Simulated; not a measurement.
# Ge2P6, a composed functional: a self-consistent calculation at fixed positions

Program: an electronic-structure code (development build), plane waves with its own PAW datasets. The cell matches entry 1527464 of the Crystallography Open Database, at 1.020 times its volume per atom.

## Input

Lengths are in Å, energies in eV and positions fractional. Keys for the starting density, mixing and convergence are left out.

```yaml
crystal:
  lattice:
    - [3.548096, 2.048495, 3.332362]
    - [-3.548096, 2.048495, 3.332362]
    - [0.0, -4.096989, 3.332362]
  atoms:
    - { symbol: Ge, position: [0.269, 0.269, 0.269] }
    - { symbol: Ge, position: [0.731, 0.731, 0.731] }
    - { symbol: P, position: [0.797, 0.252, 0.797] }
    - { symbol: P, position: [0.797, 0.797, 0.252] }
    - { symbol: P, position: [0.252, 0.797, 0.797] }
    - { symbol: P, position: [0.203, 0.748, 0.203] }
    - { symbol: P, position: [0.748, 0.203, 0.203] }
    - { symbol: P, position: [0.203, 0.203, 0.748] }
kpoints:
  mp_grid: { grid: [4, 4, 4], shift: [0.5, 0.5, 0.5] }
magnetization:
  spin_polarized: false
scf:
  occupations: { method: fermi_dirac }
  lower_state_search: "off"
hamiltonian:
  pseudopotentials: { kind: paw }
  xc:
    exchange: { pbe: { weight: 1.0, kappa: 1.288, mu: 0.2015 } }
    correlation: pbe
basis:
  ecutwfc: 420
```

## Result

- Free energy: -13107.2876 eV per cell, -1638.4110 eV per atom (its zero depends on the PAW datasets)
- Energy extrapolated to zero smearing: -13107.2609 eV per cell
- Valence electrons: 58
- k-points at the start of the run: 10
- Spin: not polarised

Electrons near each atom are the smooth valence density's integral over a sphere (radii in Å: Ge 1.40, P 1.39). The spheres may overlap, only waves up to 11 Å⁻¹ are summed, and the values aren't ionic charges.

| Atom | Electrons |
|---|---|
| Ge 1 | 12.84 |
| Ge 2 | 12.84 |
| P 3 | 4.85 |
| P 4 | 4.85 |
| P 5 | 4.85 |
| P 6 | 4.85 |
| P 7 | 4.85 |
| P 8 | 4.85 |

Long-wave Fourier components of the smooth valence density, as its integral over the cell times exp(-iG·r), in electrons:

| h k l | d, Å | Re | Im |
|---|---|---|---|
| 0 0 1 | 5.235 | 1.17 | 0.00 |
| 0 1 0 | 5.235 | 1.17 | 0.00 |
| 1 0 0 | 5.235 | 1.17 | 0.00 |
| 0 1 1 | 3.878 | -15.4 | 0.00 |
| 1 0 1 | 3.878 | -15.4 | 0.00 |
| 1 1 0 | 3.878 | -15.4 | 0.00 |
| 1 0 -1 | 3.548 | 16.6 | 0.00 |
| 1 -1 0 | 3.548 | 16.6 | 0.00 |
| 0 1 -1 | 3.548 | 16.6 | 0.00 |
| 1 1 1 | 3.332 | 14.3 | 0.00 |
| 1 1 -1 | 2.937 | -4.21 | 0.00 |
| 1 -1 1 | 2.937 | -4.21 | 0.00 |
| 1 -1 -1 | 2.937 | -4.21 | 0.00 |
| 0 0 2 | 2.618 | -23.9 | 0.00 |

This state isn't known to be the ground state.
